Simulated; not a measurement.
# Fe2Se2, r2SCAN50: a self-consistent calculation at fixed positions

Program: an electronic-structure code (development build), plane waves with its own PAW datasets. The cell is a known structure type with other elements put in, at an estimated volume. It was generated, and needn't be a real material.

## Input

Lengths are in Å, energies in eV and positions fractional. Keys for the starting density, mixing and convergence are left out.

```yaml
crystal:
  lattice:
    - [1.956753, 3.389194, 0.0]
    - [-1.956753, 3.389194, 0.0]
    - [0.0, 0.0, 6.420902]
  atoms:
    - { symbol: Fe, position: [0.33333, 0.33334, 0.0], spin: 4.0 }
    - { symbol: Fe, position: [0.66666, 0.66667, 0.5], spin: -4.0 }
    - { symbol: Se, position: [0.33333, 0.33334, 0.385] }
    - { symbol: Se, position: [0.66666, 0.66667, 0.885] }
kpoints:
  mp_grid: { grid: [5, 5, 3], shift: [0, 0, 0] }
magnetization:
  spin_polarized: true
scf:
  occupations: { method: gaussian, width: 0.0359 }
hamiltonian:
  pseudopotentials: { kind: paw }
  xc: r2scan50
basis:
  ecutwfc: 500
```

## Result

- Free energy: -19921.9261 eV per cell, -4980.4815 eV per atom (its zero depends on the PAW datasets)
- Energy extrapolated to zero smearing: -19921.9261 eV per cell
- Valence electrons: 64
- k-points at the start of the run: 12
- Spin: collinear
- Total spin moment of the cell: about 0.0 μB

Electrons near each atom are the smooth valence density's integral over a sphere (radii in Å: Fe 1.40, Se 1.40). The spheres may overlap, only waves up to 11 Å⁻¹ are summed, and the values aren't ionic charges. The spin moments are the program's own, from other spheres that don't overlap.

| Atom | Electrons | Spin moment, μB |
|---|---|---|
| Fe 1 | 15.35 | 3.59 |
| Fe 2 | 15.35 | -3.59 |
| Se 3 | 15.44 | -0.03 |
| Se 4 | 15.44 | 0.03 |

Long-wave Fourier components of the smooth valence density, as the integral over the cell of the density times exp(-iG·r), in electrons:

| h k l | d, Å | Re | Im |
|---|---|---|---|
| 0 1 0 | 3.389 | -23.9 | 0.00 |
| 1 1 0 | 3.389 | -23.8 | 0.00 |
| 1 0 0 | 3.389 | -23.8 | 0.00 |
| 0 0 2 | 3.211 | 26.3 | 22.8 |
| 0 1 1 | 2.997 | -12.5 | -5.40 |
| 0 1 -1 | 2.997 | 12.5 | -5.40 |
| 1 1 1 | 2.997 | 12.6 | 5.32 |
| 1 1 -1 | 2.997 | -12.6 | 5.32 |
| 1 0 1 | 2.997 | -12.6 | -5.32 |
| 1 0 -1 | 2.997 | 12.6 | -5.32 |
| 0 1 2 | 2.331 | -10.8 | -8.71 |
| 0 1 -2 | 2.331 | -10.8 | 8.71 |
| 1 1 2 | 2.331 | -10.8 | -8.98 |
| 1 1 -2 | 2.331 | -10.8 | 8.98 |

This state isn't known to be the ground state.
